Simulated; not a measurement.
# Rb2Cs2F12, LDA: a self-consistent calculation at fixed positions

Program: an electronic-structure code (development build), plane waves with its own PAW datasets. The cell is a known structure type with other elements put in, at an estimated volume. It was generated, and needn't be a real material.

## Input

Lengths are in Å, energies in eV and positions fractional. Keys for the starting density, mixing and convergence are left out.

```yaml
crystal:
  lattice:
    - [4.249552, 6.349274, 0.0]
    - [4.249552, -6.349274, 0.0]
    - [0.0, 0.0, -6.189077]
  atoms:
    - { symbol: Rb, position: [0.25, 0.75, 0.5468] }
    - { symbol: Rb, position: [0.75, 0.25, 0.4532] }
    - { symbol: Cs, position: [0.5, 0.0, 0.0] }
    - { symbol: Cs, position: [0.0, 0.5, 0.0] }
    - { symbol: F, position: [0.4294, 0.5706, 0.8541] }
    - { symbol: F, position: [0.0706, 0.9294, 0.8541] }
    - { symbol: F, position: [0.5706, 0.4294, 0.1459] }
    - { symbol: F, position: [0.9294, 0.0706, 0.1459] }
    - { symbol: F, position: [0.6855, 0.9263, 0.7524] }
    - { symbol: F, position: [0.8145, 0.5737, 0.7524] }
    - { symbol: F, position: [0.9263, 0.6855, 0.2476] }
    - { symbol: F, position: [0.5737, 0.8145, 0.2476] }
    - { symbol: F, position: [0.3145, 0.0737, 0.2476] }
    - { symbol: F, position: [0.1855, 0.4263, 0.2476] }
    - { symbol: F, position: [0.0737, 0.3145, 0.7524] }
    - { symbol: F, position: [0.4263, 0.1855, 0.7524] }
kpoints:
  mp_grid: { grid: [3, 3, 3], shift: [0.0, 0.0, 0.5] }
magnetization:
  spin_polarized: false
scf:
  occupations: { method: fermi_dirac }
  lower_state_search: "off"
hamiltonian:
  pseudopotentials: { kind: paw }
  xc: lda
basis:
  ecutwfc: 420
```

## Result

- Free energy: -26855.2831 eV per cell, -1678.4552 eV per atom (its zero depends on the PAW datasets)
- Energy extrapolated to zero smearing: -26854.7615 eV per cell
- Valence electrons: 120
- k-points at the start of the run: 8
- Spin: not polarised

Electrons near each atom are the smooth valence density's integral over a sphere (radii in Å: Rb 1.40, Cs 1.40, F 0.96). The spheres may overlap, only waves up to 11 Å⁻¹ are summed, and the values aren't ionic charges.

| Atom | Electrons |
|---|---|
| Rb 1 | 7.43 |
| Rb 2 | 7.43 |
| Cs 3 | 6.61 |
| Cs 4 | 6.61 |
| F 5 | 6.38 |
| F 6 | 6.38 |
| F 7 | 6.38 |
| F 8 | 6.38 |
| F 9 | 6.48 |
| F 10 | 6.48 |
| F 11 | 6.48 |
| F 12 | 6.48 |
| F 13 | 6.48 |
| F 14 | 6.48 |
| F 15 | 6.48 |
| F 16 | 6.48 |

Long-wave Fourier components of the smooth valence density, as its integral over the cell times exp(-iG·r), in electrons:

| h k l | d, Å | Re | Im |
|---|---|---|---|
| 1 -1 0 | 6.349 | -7.29 | 0.00 |
| 0 0 1 | 6.189 | 16.4 | 0.00 |
| 0 1 1 | 4.655 | -0.22 | 0.00 |
| 0 1 -1 | 4.655 | 0.22 | 0.00 |
| 1 0 1 | 4.655 | 0.22 | 0.00 |
| 1 0 -1 | 4.655 | -0.22 | 0.00 |
| 1 -1 1 | 4.432 | 11.1 | 0.00 |
| 1 -1 -1 | 4.432 | 11.1 | 0.00 |
| 1 1 0 | 4.250 | -11.2 | 0.00 |
| 0 2 0 | 3.531 | 10.4 | 0.00 |
| 2 0 0 | 3.531 | 10.4 | 0.00 |
| 1 1 1 | 3.503 | -3.51 | 0.00 |
| 1 1 -1 | 3.503 | -3.51 | 0.00 |
| 1 -2 1 | 3.232 | 2.76 | 0.00 |

This state isn't known to be the ground state.
